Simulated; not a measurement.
# O6B2Tl6, PBE: a self-consistent calculation at fixed positions

Program: an electronic-structure code (development build), plane waves with its own PAW datasets. The cell is a slab in vacuum. It was generated, and needn't be a real material.

## Input

Lengths are in Å, energies in eV and positions fractional. Keys for the starting density, mixing and convergence are left out.

```yaml
crystal:
  lattice:
    - [3.874443, 0.0, 0.0]
    - [0.013706, -9.492788, 0.0]
    - [0.0, 0.0, 22.24121068]
  atoms:
    - { symbol: O, position: [0.246865, 0.127119, 0.33966026] }
    - { symbol: O, position: [0.749984, 0.112435, 0.65388798] }
    - { symbol: O, position: [0.251995, 0.236202, 0.44079331] }
    - { symbol: O, position: [0.749941, 0.378583, 0.66033974] }
    - { symbol: O, position: [0.26073, 0.384155, 0.34795172] }
    - { symbol: O, position: [0.7593, 0.262498, 0.56027573] }
    - { symbol: B, position: [0.251287, 0.249586, 0.37725417] }
    - { symbol: B, position: [0.744452, 0.244369, 0.6257946] }
    - { symbol: Tl, position: [0.25042, 0.960467, 0.60765207] }
    - { symbol: Tl, position: [0.766134, 0.070789, 0.47783073] }
    - { symbol: Tl, position: [0.257385, 0.863581, 0.36799344] }
    - { symbol: Tl, position: [0.744302, 0.544647, 0.39129354] }
    - { symbol: Tl, position: [0.252324, 0.425166, 0.52166313] }
    - { symbol: Tl, position: [0.756699, 0.6362, 0.63303624] }
kpoints:
  mp_grid: { grid: [5, 2, 1], shift: [0.0, 0.0, 0.0] }
magnetization:
  spin_polarized: false
scf:
  occupations: { method: fermi_dirac }
hamiltonian:
  pseudopotentials: { kind: paw }
  xc: pbe
basis:
  ecutwfc: 420
```

## Result

- Free energy: -72380.6444 eV per cell, -5170.0460 eV per atom (its zero depends on the PAW datasets)
- Energy extrapolated to zero smearing: -72380.6073 eV per cell
- Valence electrons: 120
- k-points at the start of the run: 6
- Spin: not polarised

Electrons near each atom are the smooth valence density's integral over a sphere (radii in Å: O 0.95, B 1.15, Tl 1.40). The spheres may overlap, only waves up to 11 Å⁻¹ are summed, and the values aren't ionic charges.

| Atom | Electrons |
|---|---|
| O 1 | 5.64 |
| O 2 | 5.70 |
| O 3 | 5.73 |
| O 4 | 5.60 |
| O 5 | 5.66 |
| O 6 | 5.68 |
| B 7 | 4.69 |
| B 8 | 4.45 |
| Tl 9 | 11.12 |
| Tl 10 | 11.13 |
| Tl 11 | 11.12 |
| Tl 12 | 11.12 |
| Tl 13 | 11.13 |
| Tl 14 | 11.12 |

Long-wave Fourier components of the smooth valence density, as its integral over the cell times exp(-iG·r), in electrons:

| h k l | d, Å | Re | Im |
|---|---|---|---|
| 0 0 1 | 22.241 | -90.9 | 0.06 |
| 0 0 2 | 11.121 | 25.8 | 0.12 |
| 0 1 0 | 9.493 | 0.29 | -19.9 |
| 0 1 1 | 8.731 | -0.19 | 17.0 |
| 0 1 -1 | 8.731 | -0.44 | 17.2 |
| 0 0 3 | 7.414 | 29.0 | -0.42 |
| 0 1 2 | 7.220 | 0.12 | -13.2 |
| 0 1 -2 | 7.220 | 0.56 | -10.7 |
| 0 1 3 | 5.843 | -0.04 | 13.1 |
| 0 1 -3 | 5.843 | -0.57 | 7.62 |
| 0 0 4 | 5.560 | -40.9 | 0.47 |
| 0 1 4 | 4.798 | -0.10 | -14.2 |
| 0 1 -4 | 4.798 | 0.38 | -12.6 |
| 0 2 0 | 4.746 | 13.0 | -0.43 |

This state isn't known to be the ground state.
